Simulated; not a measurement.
# Fe2B2O6, r2SCAN: a self-consistent calculation at fixed positions

Program: an electronic-structure code (development build), plane waves with its own PAW datasets. The cell is a known structure type with other elements put in, at an estimated volume. It was generated, and needn't be a real material.

## Input

Lengths are in Å, energies in eV and positions fractional. Keys for the starting density, mixing and convergence are left out.

```yaml
crystal:
  lattice:
    - [2.31122236, 4.00315214, 0.0]
    - [-2.31122236, 4.00315214, 0.0]
    - [0.0, -2.66876776, 5.01095182]
  atoms:
    - { symbol: Fe, position: [0.0, 0.0, 0.0] }
    - { symbol: Fe, position: [0.5, 0.5, 0.5] }
    - { symbol: B, position: [0.25, 0.25, 0.75] }
    - { symbol: B, position: [0.75, 0.75, 0.25] }
    - { symbol: O, position: [0.523, 0.977, 0.75] }
    - { symbol: O, position: [0.25, 0.523, 0.75] }
    - { symbol: O, position: [0.977, 0.25, 0.75] }
    - { symbol: O, position: [0.477, 0.023, 0.25] }
    - { symbol: O, position: [0.75, 0.477, 0.25] }
    - { symbol: O, position: [0.023, 0.75, 0.25] }
kpoints:
  mp_grid: { grid: [5, 5, 4], shift: [0.0, 0.0, 0.5] }
magnetization:
  spin_polarized: false
scf:
  occupations: { method: fermi_dirac }
  lower_state_search: "off"
hamiltonian:
  pseudopotentials: { kind: paw }
  xc: r2scan
basis:
  ecutwfc: 500
```

## Result

- Free energy: -12694.9082 eV per cell, -1269.4908 eV per atom (its zero depends on the PAW datasets)
- Energy extrapolated to zero smearing: -12694.7372 eV per cell
- Valence electrons: 74
- k-points at the start of the run: 30
- Spin: not polarised

Electrons near each atom are the smooth valence density's integral over a sphere (radii in Å: Fe 1.40, B 1.15, O 0.95). The spheres may overlap, only waves up to 11 Å⁻¹ are summed, and the values aren't ionic charges.

| Atom | Electrons |
|---|---|
| Fe 1 | 15.38 |
| Fe 2 | 15.38 |
| B 3 | 6.98 |
| B 4 | 6.98 |
| O 5 | 5.96 |
| O 6 | 5.96 |
| O 7 | 5.96 |
| O 8 | 5.96 |
| O 9 | 5.96 |
| O 10 | 5.96 |

Long-wave Fourier components of the smooth valence density, as its integral over the cell times exp(-iG·r), in electrons:

| h k l | d, Å | Re | Im |
|---|---|---|---|
| 1 0 -1 | 3.533 | 14.4 | 0.00 |
| 0 1 -1 | 3.533 | 14.4 | 0.00 |
| 1 1 0 | 3.533 | 14.4 | 0.00 |
| 1 1 -2 | 2.740 | 29.4 | 0.00 |
| 0 1 1 | 2.740 | 29.4 | 0.00 |
| 1 0 1 | 2.740 | 29.4 | 0.00 |
| 0 0 2 | 2.506 | -5.27 | 0.00 |
| 2 1 -1 | 2.311 | 11.4 | 0.00 |
| 1 2 -1 | 2.311 | 11.4 | 0.00 |
| 1 -1 0 | 2.311 | 11.4 | 0.00 |
| 2 1 -2 | 2.099 | -14.7 | 0.00 |
| 1 2 -2 | 2.099 | 14.7 | 0.00 |
| 1 -1 1 | 2.099 | -14.7 | 0.00 |
| 1 -1 -1 | 2.099 | 14.7 | 0.00 |

This state isn't known to be the ground state.
